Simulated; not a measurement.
# YH2BrGaNi2, r2SCAN: a self-consistent calculation at fixed positions

Program: an electronic-structure code (development build), plane waves with its own PAW datasets. The cell is a stack of two films. It was generated, and needn't be a real material.

## Input

Lengths are in Å, energies in eV and positions fractional. Keys for the starting density, mixing and convergence are left out.

```yaml
crystal:
  lattice:
    - [4.091705, -0.009654, 0.070558]
    - [2.054213, -3.600989, 0.042223]
    - [0.130499, -0.014831, 7.75096]
  atoms:
    - { symbol: "Y", position: [0.914163, 0.857148, 0.156879] }
    - { symbol: H, position: [0.194832, 0.252927, 0.231362] }
    - { symbol: H, position: [0.507064, 0.584195, 0.057284] }
    - { symbol: Br, position: [0.45427, 0.970165, 0.550802] }
    - { symbol: Ga, position: [0.163024, 0.58724, 0.869587] }
    - { symbol: Ni, position: [0.158922, 0.614589, 0.426209] }
    - { symbol: Ni, position: [0.779987, 0.335893, 0.704217] }
kpoints:
  mp_grid: { grid: [5, 5, 3], shift: [0.0, 0.0, 0.0] }
magnetization:
  spin_polarized: false
scf:
  occupations: { method: gaussian, width: 0.0895 }
  lower_state_search: "off"
hamiltonian:
  pseudopotentials: { kind: paw }
  xc: r2scan
basis:
  ecutwfc: 500
```

## Result

- Free energy: -22163.2091 eV per cell, -3166.1727 eV per atom (its zero depends on the PAW datasets)
- Energy extrapolated to zero smearing: -22163.2038 eV per cell
- Valence electrons: 69
- k-points at the start of the run: 38
- Spin: not polarised

Electrons near each atom are the smooth valence density's integral over a sphere (radii in Å: Y 1.40, H 0.66, Br 1.40, Ga 1.40, Ni 1.38). The spheres may overlap, only waves up to 11 Å⁻¹ are summed, and the values aren't ionic charges.

| Atom | Electrons |
|---|---|
| Y 1 | 9.03 |
| H 2 | 0.63 |
| H 3 | 0.63 |
| Br 4 | 6.21 |
| Ga 5 | 12.01 |
| Ni 6 | 17.56 |
| Ni 7 | 17.36 |

Long-wave Fourier components of the smooth valence density, as its integral over the cell times exp(-iG·r), in electrons:

| h k l | d, Å | Re | Im |
|---|---|---|---|
| 0 0 1 | 7.747 | -11.4 | 10.3 |
| 0 0 2 | 3.874 | -3.95 | 4.97 |
| 0 1 0 | 3.596 | -20.3 | 7.55 |
| 1 1 0 | 3.562 | 10.6 | 18.5 |
| 1 0 0 | 3.548 | 17.2 | -4.94 |
| 1 1 1 | 3.276 | 12.1 | 8.92 |
| 0 1 1 | 3.267 | 19.6 | -9.14 |
| 1 0 1 | 3.260 | -10.1 | 1.19 |
| 0 1 -1 | 3.257 | -10.8 | 10.4 |
| 1 1 -1 | 3.199 | -14.3 | -7.45 |
| 1 0 -1 | 3.193 | 11.5 | 5.88 |
| 1 1 2 | 2.664 | -27.8 | 8.32 |
| 1 0 2 | 2.653 | 22.2 | -10.5 |
| 0 1 2 | 2.640 | -13.1 | -0.88 |

This state isn't known to be the ground state.
